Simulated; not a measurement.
# SrFe2As2, PBE: a self-consistent calculation at fixed positions

Program: an electronic-structure code (development build), plane waves with its own PAW datasets. The cell is strained, with displaced atoms. It was generated, and needn't be a real material.

## Input

Lengths are in Å, energies in eV and positions fractional. Keys for the starting density, mixing and convergence are left out.

```yaml
crystal:
  lattice:
    - [-2.776538, 2.742517, -0.000162]
    - [0.002649, 2.744836, 6.118289]
    - [2.785922, 2.752005, -0.002015]
  atoms:
    - { symbol: Sr, position: [0.923171, 0.018781, 0.920994] }
    - { symbol: Fe, position: [0.750807, 0.504497, 0.243835], spin: 4, spin_axis: [0.04359, 0.57581, -0.81642] }
    - { symbol: Fe, position: [0.242812, 0.502825, 0.689027], spin: 4, spin_axis: [0.00281, -0.98858, -0.15067] }
    - { symbol: As, position: [0.606054, 0.75707, 0.584159] }
    - { symbol: As, position: [0.363323, 0.271178, 0.385006] }
kpoints:
  mp_grid: { grid: [5, 3, 5], shift: [0.0, 0.0, 0.5] }
magnetization:
  noncollinear: true
  spin_orbit: false
scf:
  occupations: { method: methfessel_paxton, width: 0.1123 }
hamiltonian:
  pseudopotentials: { kind: paw }
  xc: pbe
basis:
  ecutwfc: 420
```

## Result

- Free energy: -22219.0848 eV per cell, -4443.8170 eV per atom (its zero depends on the PAW datasets)
- Energy extrapolated to zero smearing: -22219.0846 eV per cell
- Valence electrons: 72
- k-points at the start of the run: 38
- Spin: spinor wavefunctions
- Total spin moment of the cell: about (0.0, 0.0, 0.0) μB

Electrons near each atom are the smooth valence density's integral over a sphere (radii in Å: Sr 1.40, Fe 1.40, As 1.40). The spheres may overlap, only waves up to 11 Å⁻¹ are summed, and the values aren't ionic charges. The spin moments are the program's own, under a smooth weight round each atom that overlaps its neighbours', so an atom can show some of a neighbour's spin and they needn't add up to the total.

| Atom | Electrons | Spin moment (x, y, z), μB |
|---|---|---|
| Sr 1 | 8.14 | 0.00, -0.01, 0.00 |
| Fe 2 | 15.74 | 0.05, 1.78, -0.75 |
| Fe 3 | 15.83 | -0.04, -1.78, 0.73 |
| As 4 | 14.28 | 0.00, 0.00, 0.00 |
| As 5 | 14.51 | 0.00, -0.02, 0.01 |

Long-wave Fourier components of the smooth valence density, as its integral over the cell times exp(-iG·r), in electrons:

| h k l | d, Å | Re | Im |
|---|---|---|---|
| 0 1 0 | 6.119 | -22.6 | -0.16 |
| 0 0 1 | 3.731 | -17.7 | 0.09 |
| 0 1 1 | 3.728 | -2.70 | 2.92 |
| 1 0 0 | 3.718 | -10.7 | 1.14 |
| 1 1 0 | 3.718 | -10.4 | 2.00 |
| 0 2 0 | 3.060 | 7.52 | 1.46 |
| 0 1 -1 | 2.826 | 18.9 | -5.53 |
| 0 2 1 | 2.824 | 16.7 | -0.91 |
| 1 -1 0 | 2.820 | 16.7 | 4.96 |
| 1 2 0 | 2.820 | 19.9 | -0.18 |
| 1 0 -1 | 2.781 | 1.98 | 4.05 |
| 1 1 1 | 2.747 | 0.32 | 0.64 |
| 1 1 -1 | 2.533 | 25.2 | -4.96 |
| 1 -1 -1 | 2.531 | 20.4 | -3.30 |

A later search on this cell and these settings reached a state 4.3 meV per atom lower, so the state above isn't the ground state.
